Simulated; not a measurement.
# VO, PBEsol: a self-consistent calculation at fixed positions

Program: an electronic-structure code (development build), plane waves with its own PAW datasets. The cell is a known structure type with other elements put in, at an estimated volume. It was generated, and needn't be a real material.

## Input

Lengths are in Å, energies in eV and positions fractional. Keys for the starting density, mixing and convergence are left out.

```yaml
crystal:
  lattice:
    - [0.0, 2.19021728, 2.19021728]
    - [2.19021728, 0.0, 2.19021728]
    - [2.19021728, 2.19021728, 0.0]
  atoms:
    - { symbol: V, position: [0.0, 0.0, 0.0], spin: 3.0 }
    - { symbol: O, position: [0.5, 0.5, 0.5] }
kpoints:
  mp_grid: { grid: [7, 7, 7], shift: [0.0, 0.0, 0.0] }
magnetization:
  spin_polarized: true
scf:
  occupations: { method: gaussian, width: 0.0529 }
hamiltonian:
  pseudopotentials: { kind: paw }
  xc: pbesol
basis:
  ecutwfc: 420
```

## Result

- Free energy: -3446.3826 eV per cell, -1723.1913 eV per atom (its zero depends on the PAW datasets)
- Energy extrapolated to zero smearing: -3446.3808 eV per cell
- Valence electrons: 19
- k-points at the start of the run: 20
- Spin: collinear
- Total spin moment of the cell: about 2.2 μB

Electrons near each atom are the smooth valence density's integral over a sphere (radii in Å: V 1.40, O 0.95). The spheres may overlap, only waves up to 11 Å⁻¹ are summed, and the values aren't ionic charges. The spin moments are the program's own, from other spheres that don't overlap.

| Atom | Electrons | Spin moment, μB |
|---|---|---|
| V 1 | 12.26 | 1.72 |
| O 2 | 5.67 | 0.07 |

Long-wave Fourier components of the smooth valence density, as its integral over the cell times exp(-iG·r), in electrons:

| h k l | d, Å | Re | Im |
|---|---|---|---|
| 0 0 1 | 2.529 | 3.44 | 0.00 |
| 0 1 0 | 2.529 | 3.44 | 0.00 |
| 1 0 0 | 2.529 | 3.44 | 0.00 |
| 1 1 1 | 2.529 | 3.44 | 0.00 |
| 0 1 1 | 2.190 | 9.73 | 0.00 |
| 1 0 1 | 2.190 | 9.73 | 0.00 |
| 1 1 0 | 2.190 | 9.73 | 0.00 |
| 0 1 -1 | 1.549 | 5.92 | 0.00 |
| 1 0 -1 | 1.549 | 5.92 | 0.00 |
| 1 1 2 | 1.549 | 5.92 | 0.00 |
| 1 -1 0 | 1.549 | 5.92 | 0.00 |
| 1 2 1 | 1.549 | 5.92 | 0.00 |
| 2 1 1 | 1.549 | 5.92 | 0.00 |
| 1 1 -1 | 1.321 | 1.60 | 0.00 |

This state isn't known to be the ground state.
